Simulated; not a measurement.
# Li2PdGe, a composed functional: a self-consistent calculation at fixed positions

Program: an electronic-structure code (development build), plane waves with its own PAW datasets. The cell is a known structure type with other elements put in, at an estimated volume. It was generated, and needn't be a real material.

## Input

Lengths are in Å, energies in eV and positions fractional. Keys for the starting density, mixing and convergence are left out.

```yaml
crystal:
  lattice:
    - [0.0, 3.01643418, 3.01643418]
    - [3.01643418, 0.0, 3.01643418]
    - [3.01643418, 3.01643418, 0.0]
  atoms:
    - { symbol: Li, position: [0.25, 0.25, 0.25] }
    - { symbol: Pd, position: [0.75, 0.75, 0.75] }
    - { symbol: Li, position: [0.5, 0.5, 0.5] }
    - { symbol: Ge, position: [0.0, 0.0, 0.0] }
kpoints:
  mp_grid: { grid: [5, 5, 5], shift: [0.0, 0.0, 0.0] }
magnetization:
  spin_polarized: false
scf:
  occupations: { method: fermi_dirac }
  lower_state_search: "off"
hamiltonian:
  pseudopotentials: { kind: paw }
  xc:
    exchange: { pbe: { weight: 1.0, kappa: 0.45, mu: 0.2052 } }
    correlation: { pbe: { weight: 1.0, beta: 0.0589 } }
basis:
  ecutwfc: 420
```

## Result

- Free energy: -11648.1895 eV per cell, -2912.0474 eV per atom (its zero depends on the PAW datasets)
- Energy extrapolated to zero smearing: -11648.1597 eV per cell
- Valence electrons: 38
- k-points at the start of the run: 10
- Spin: not polarised

Electrons near each atom are the smooth valence density's integral over a sphere (radii in Å: Li 1.40, Pd 1.40, Ge 1.40). The spheres may overlap, only waves up to 11 Å⁻¹ are summed, and the values aren't ionic charges.

| Atom | Electrons |
|---|---|
| Li 1 | 3.03 |
| Pd 2 | 17.44 |
| Li 3 | 2.99 |
| Ge 4 | 13.03 |

Long-wave Fourier components of the smooth valence density, as the integral over the cell of the density times exp(-iG·r), in electrons:

| h k l | d, Å | Re | Im |
|---|---|---|---|
| 0 0 1 | 3.483 | 8.41 | 10.9 |
| 0 1 0 | 3.483 | 8.41 | 10.9 |
| 1 0 0 | 3.483 | 8.41 | 10.9 |
| 1 1 1 | 3.483 | 8.41 | -10.9 |
| 0 1 1 | 3.016 | -1.99 | 0.00 |
| 1 0 1 | 3.016 | -1.99 | 0.00 |
| 1 1 0 | 3.016 | -1.99 | 0.00 |
| 0 1 -1 | 2.133 | 18.8 | 0.00 |
| 1 0 -1 | 2.133 | 18.8 | 0.00 |
| 1 1 2 | 2.133 | 18.8 | 0.00 |
| 1 2 1 | 2.133 | 18.8 | 0.00 |
| 1 -1 0 | 2.133 | 18.8 | 0.00 |
| 2 1 1 | 2.133 | 18.8 | 0.00 |
| 0 1 2 | 1.819 | 5.30 | -4.88 |

This state isn't known to be the ground state.
